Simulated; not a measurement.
# CeSn2Ni2, PBEsol: a self-consistent calculation at fixed positions

Program: an electronic-structure code (development build), plane waves with its own PAW datasets. The cell is strained, with displaced atoms. It was generated, and needn't be a real material.

## Input

Lengths are in Å, energies in eV and positions fractional. Keys for the starting density, mixing and convergence are left out.

```yaml
crystal:
  lattice:
    - [-0.036122, 4.40848, 0.055925]
    - [4.399043, -0.036122, 0.107004]
    - [2.059163, 2.122261, -4.968544]
  atoms:
    - { symbol: Ce, position: [0.979687, 0.014788, 0.977852] }
    - { symbol: Sn, position: [0.35803, 0.367528, 0.221309] }
    - { symbol: Sn, position: [0.597503, 0.617526, 0.747771] }
    - { symbol: Ni, position: [0.787072, 0.215316, 0.494108] }
    - { symbol: Ni, position: [0.28669, 0.705131, 0.511308] }
kpoints:
  mp_grid: { grid: [5, 5, 4], shift: [0.5, 0.5, 0.5] }
magnetization:
  spin_polarized: false
scf:
  occupations: { method: fermi_dirac, width: 0.0947 }
  lower_state_search: "off"
hamiltonian:
  pseudopotentials: { kind: paw }
  xc: pbesol
basis:
  ecutwfc: 420
```

## Result

- Free energy: -29994.9307 eV per cell, -5998.9861 eV per atom (its zero depends on the PAW datasets)
- Energy extrapolated to zero smearing: -29994.8090 eV per cell
- Valence electrons: 76
- k-points at the start of the run: 50
- Spin: not polarised

Electrons near each atom are the smooth valence density's integral over a sphere (radii in Å: Ce 1.40, Sn 1.40, Ni 1.38). The spheres may overlap, only waves up to 11 Å⁻¹ are summed, and the values aren't ionic charges.

| Atom | Electrons |
|---|---|
| Ce 1 | 9.30 |
| Sn 2 | 12.67 |
| Sn 3 | 12.83 |
| Ni 4 | 17.70 |
| Ni 5 | 17.79 |

Long-wave Fourier components of the smooth valence density, as the integral over the cell of the density times exp(-iG·r), in electrons:

| h k l | d, Å | Re | Im |
|---|---|---|---|
| 0 0 1 | 5.044 | -22.3 | 1.89 |
| 0 1 0 | 4.103 | -8.50 | -1.58 |
| 1 0 0 | 4.077 | -7.86 | -1.20 |
| 1 0 1 | 4.000 | -6.44 | -2.11 |
| 0 1 1 | 3.959 | -9.13 | -2.06 |
| 1 -1 0 | 3.139 | -3.06 | 15.6 |
| 1 1 1 | 3.085 | -7.01 | 5.49 |
| 0 1 -1 | 2.736 | 15.5 | -0.79 |
| 1 0 -1 | 2.708 | 11.5 | 0.67 |
| 1 1 0 | 2.696 | 29.9 | 0.66 |
| 1 -1 1 | 2.685 | 26.6 | -10.9 |
| 1 -1 -1 | 2.646 | 28.0 | -11.2 |
| 1 0 2 | 2.641 | 8.84 | 5.01 |
| 0 1 2 | 2.610 | 13.3 | 3.01 |

This state isn't known to be the ground state. Spin polarisation was switched off, and a magnetic state may lie much lower.
